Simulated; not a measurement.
# KCd3BeP3, r2SCAN: a self-consistent calculation at fixed positions

Program: an electronic-structure code (development build), plane waves with its own PAW datasets. The cell is a crystal's, with a point defect. It was generated, and needn't be a real material.

## Input

Lengths are in Å, energies in eV and positions fractional. Keys for the starting density, mixing and convergence are left out.

```yaml
crystal:
  lattice:
    - [4.098281, 0.028876, -0.050637]
    - [-2.024133, 3.590362, 0.036995]
    - [-2.177984, 1.223689, 10.840894]
  atoms:
    - { symbol: K, position: [0.502017, 0.506783, 0.4995] }
    - { symbol: Cd, position: [0.092353, 0.902401, 0.266804] }
    - { symbol: Cd, position: [0.879638, 0.080453, 0.733261] }
    - { symbol: Cd, position: [0.290029, 0.678325, 0.9073] }
    - { symbol: Be, position: [0.694129, 0.276942, 0.096831] }
    - { symbol: P, position: [0.220126, 0.76081, 0.685016] }
    - { symbol: P, position: [0.783572, 0.224933, 0.311069] }
    - { symbol: P, position: [0.002434, 0.998032, 0.002965] }
kpoints:
  mp_grid: { grid: [5, 5, 2], shift: [0.5, 0.5, 0.5] }
magnetization:
  spin_polarized: false
scf:
  occupations: { method: fermi_dirac, width: 0.0156 }
  lower_state_search: "off"
hamiltonian:
  pseudopotentials: { kind: paw }
  xc: r2scan
basis:
  ecutwfc: 500
```

## Result

- Free energy: -28718.7579 eV per cell, -3589.8447 eV per atom (its zero depends on the PAW datasets)
- Energy extrapolated to zero smearing: -28718.7579 eV per cell
- Valence electrons: 86
- k-points at the start of the run: 25
- Spin: not polarised

Electrons near each atom are the smooth valence density's integral over a sphere (radii in Å: K 1.40, Cd 1.40, Be 1.31, P 1.39). The spheres may overlap, only waves up to 11 Å⁻¹ are summed, and the values aren't ionic charges.

| Atom | Electrons |
|---|---|
| K 1 | 7.93 |
| Cd 2 | 19.01 |
| Cd 3 | 19.04 |
| Cd 4 | 18.94 |
| Be 5 | 1.46 |
| P 6 | 4.86 |
| P 7 | 4.78 |
| P 8 | 4.59 |

Long-wave Fourier components of the smooth valence density, as its integral over the cell times exp(-iG·r), in electrons:

| h k l | d, Å | Re | Im |
|---|---|---|---|
| 0 0 1 | 10.809 | 6.04 | 9.40 |
| 0 0 2 | 5.404 | -21.2 | 14.5 |
| 0 0 3 | 3.603 | 7.97 | 14.0 |
| 0 1 0 | 3.580 | 15.9 | 14.4 |
| 1 0 0 | 3.555 | 17.0 | -11.7 |
| 1 -1 -1 | 3.529 | 19.3 | 14.3 |
| 0 1 1 | 3.524 | 3.19 | 7.25 |
| 1 0 -1 | 3.513 | 7.52 | -8.12 |
| 1 -1 0 | 3.441 | 1.57 | 9.82 |
| 0 1 -1 | 3.285 | -3.86 | 12.6 |
| 1 -1 -2 | 3.275 | 0.85 | 12.3 |
| 1 0 1 | 3.256 | -3.76 | -14.7 |
| 1 0 -2 | 3.162 | -40.1 | -4.31 |
| 0 1 2 | 3.160 | -41.2 | -1.78 |

This state isn't known to be the ground state.
